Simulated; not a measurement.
# Sr4Zn2N4Ge, PBE: a self-consistent calculation at fixed positions

Program: an electronic-structure code (development build), plane waves with its own PAW datasets. The cell is a crystal's, with a point defect. It was generated, and needn't be a real material.

## Input

Lengths are in Å, energies in eV and positions fractional. Keys for the starting density, mixing and convergence are left out.

```yaml
crystal:
  lattice:
    - [-1.915782, 2.108094, 6.644058]
    - [3.990225, 0.045186, 0.033835]
    - [0.090372, 8.155872, 0.10939]
  atoms:
    - { symbol: Sr, position: [0.664841, 0.317541, 0.323382] }
    - { symbol: Sr, position: [0.669982, 0.348801, 0.84316] }
    - { symbol: Sr, position: [0.312059, 0.6677, 0.166919] }
    - { symbol: Sr, position: [0.313793, 0.645335, 0.657829] }
    - { symbol: Zn, position: [0.007245, 0.971842, 0.998575] }
    - { symbol: Zn, position: [0.008264, 0.970452, 0.496442] }
    - { symbol: "N", position: [0.290002, 0.160444, 0.931391] }
    - { symbol: "N", position: [0.278395, 0.127855, 0.430865] }
    - { symbol: "N", position: [0.724109, 0.868207, 0.572983] }
    - { symbol: "N", position: [0.70265, 0.866039, 0.078244] }
    - { symbol: Ge, position: [0.999659, 0.074604, 0.222092] }
kpoints:
  mp_grid: { grid: [3, 5, 3], shift: [0.5, 0.0, 0.0] }
magnetization:
  spin_polarized: false
scf:
  occupations: { method: fermi_dirac }
  lower_state_search: "off"
hamiltonian:
  pseudopotentials: { kind: paw }
  xc: pbe
basis:
  ecutwfc: 420
```

## Result

- Free energy: -26645.3622 eV per cell, -2422.3057 eV per atom (its zero depends on the PAW datasets)
- Energy extrapolated to zero smearing: -26645.3227 eV per cell
- Valence electrons: 98
- k-points at the start of the run: 23
- Spin: not polarised

Electrons near each atom are the smooth valence density's integral over a sphere (radii in Å: Sr 1.40, Zn 1.40, N 1.02, Ge 1.40). The spheres may overlap, only waves up to 11 Å⁻¹ are summed, and the values aren't ionic charges.

| Atom | Electrons |
|---|---|
| Sr 1 | 8.15 |
| Sr 2 | 8.06 |
| Sr 3 | 8.16 |
| Sr 4 | 8.03 |
| Zn 5 | 12.33 |
| Zn 6 | 12.12 |
| N 7 | 4.68 |
| N 8 | 4.75 |
| N 9 | 4.63 |
| N 10 | 4.63 |
| Ge 11 | 13.62 |

Long-wave Fourier components of the smooth valence density, as its integral over the cell times exp(-iG·r), in electrons:

| h k l | d, Å | Re | Im |
|---|---|---|---|
| 0 0 1 | 7.734 | 2.70 | -14.1 |
| 1 0 0 | 6.631 | 16.0 | -1.93 |
| 1 0 1 | 6.075 | 1.32 | -11.0 |
| 1 0 -1 | 4.393 | 1.09 | 11.9 |
| 1 0 2 | 3.926 | 5.30 | -5.75 |
| 0 0 2 | 3.867 | 7.36 | -4.04 |
| 0 1 0 | 3.838 | 26.3 | -2.27 |
| 1 -1 0 | 3.803 | 25.3 | 0.66 |
| 0 1 1 | 3.595 | -3.93 | -12.3 |
| 1 -1 1 | 3.519 | 6.00 | -7.06 |
| 2 0 1 | 3.472 | 1.19 | -11.4 |
| 2 0 0 | 3.316 | 1.44 | -3.41 |
| 1 -1 -1 | 3.315 | -2.96 | 7.52 |
| 0 1 -1 | 3.300 | 5.13 | 8.75 |

This state isn't known to be the ground state.
